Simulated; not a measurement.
# Br6Ti2Cs2, PBE: a self-consistent calculation at fixed positions

Program: an electronic-structure code (development build), plane waves with its own PAW datasets. The cell is disordered. It was generated, and needn't be a real material.

## Input

Lengths are in Å, energies in eV and positions fractional. Keys for the starting density, mixing and convergence are left out.

```yaml
crystal:
  lattice:
    - [8.587281, -0.879006, 0.045974]
    - [0.411359, 6.825615, 0.157048]
    - [1.676678, -0.541425, 6.227293]
  atoms:
    - { symbol: Br, position: [0.606509, 0.724157, 0.910306] }
    - { symbol: Br, position: [0.019095, 0.713852, 0.212021] }
    - { symbol: Br, position: [0.243998, 0.064582, 0.737299] }
    - { symbol: Br, position: [0.902363, 0.96352, 0.569531] }
    - { symbol: Br, position: [0.137133, 0.089548, 0.19294] }
    - { symbol: Br, position: [0.740049, 0.899643, 0.224977] }
    - { symbol: Ti, position: [0.310202, 0.480876, 0.122505] }
    - { symbol: Ti, position: [0.560066, 0.147115, 0.854405] }
    - { symbol: Cs, position: [0.024606, 0.49037, 0.701705] }
    - { symbol: Cs, position: [0.670675, 0.400407, 0.331414] }
kpoints:
  mp_grid: { grid: [2, 3, 3], shift: [0.5, 0.0, 0.5] }
magnetization:
  spin_polarized: false
scf:
  occupations: { method: fermi_dirac }
  lower_state_search: "off"
hamiltonian:
  pseudopotentials: { kind: paw }
  xc: pbe
basis:
  ecutwfc: 420
```

## Result

- Free energy: -33040.0593 eV per cell, -3304.0059 eV per atom (its zero depends on the PAW datasets)
- Energy extrapolated to zero smearing: -33039.7654 eV per cell
- Valence electrons: 84
- k-points at the start of the run: 9
- Spin: not polarised

Electrons near each atom are the smooth valence density's integral over a sphere (radii in Å: Br 1.40, Ti 1.40, Cs 1.40). The spheres may overlap, only waves up to 11 Å⁻¹ are summed, and the values aren't ionic charges.

| Atom | Electrons |
|---|---|
| Br 1 | 6.00 |
| Br 2 | 6.13 |
| Br 3 | 5.99 |
| Br 4 | 6.04 |
| Br 5 | 6.01 |
| Br 6 | 6.08 |
| Ti 7 | 10.34 |
| Ti 8 | 10.31 |
| Cs 9 | 6.69 |
| Cs 10 | 6.69 |

Long-wave Fourier components of the smooth valence density, as the integral over the cell of the density times exp(-iG·r), in electrons:

| h k l | d, Å | Re | Im |
|---|---|---|---|
| 1 0 0 | 8.305 | 0.01 | 1.26 |
| 0 1 0 | 6.830 | 2.24 | -3.22 |
| 0 0 1 | 6.225 | 11.9 | -3.89 |
| 1 0 1 | 5.787 | -14.4 | -11.9 |
| 1 -1 0 | 5.355 | 7.17 | -2.57 |
| 1 1 0 | 5.198 | -4.99 | 15.2 |
| 0 1 -1 | 4.685 | -9.62 | -8.79 |
| 1 -1 1 | 4.539 | 4.72 | -7.30 |
| 0 1 1 | 4.521 | 3.20 | 8.92 |
| 1 0 -1 | 4.439 | -11.5 | -1.85 |
| 1 1 1 | 4.301 | 0.25 | -4.24 |
| 2 0 0 | 4.152 | -0.52 | -12.0 |
| 2 0 1 | 3.987 | 1.33 | 7.63 |
| 1 1 -1 | 3.738 | -9.24 | 15.9 |

This state isn't known to be the ground state.
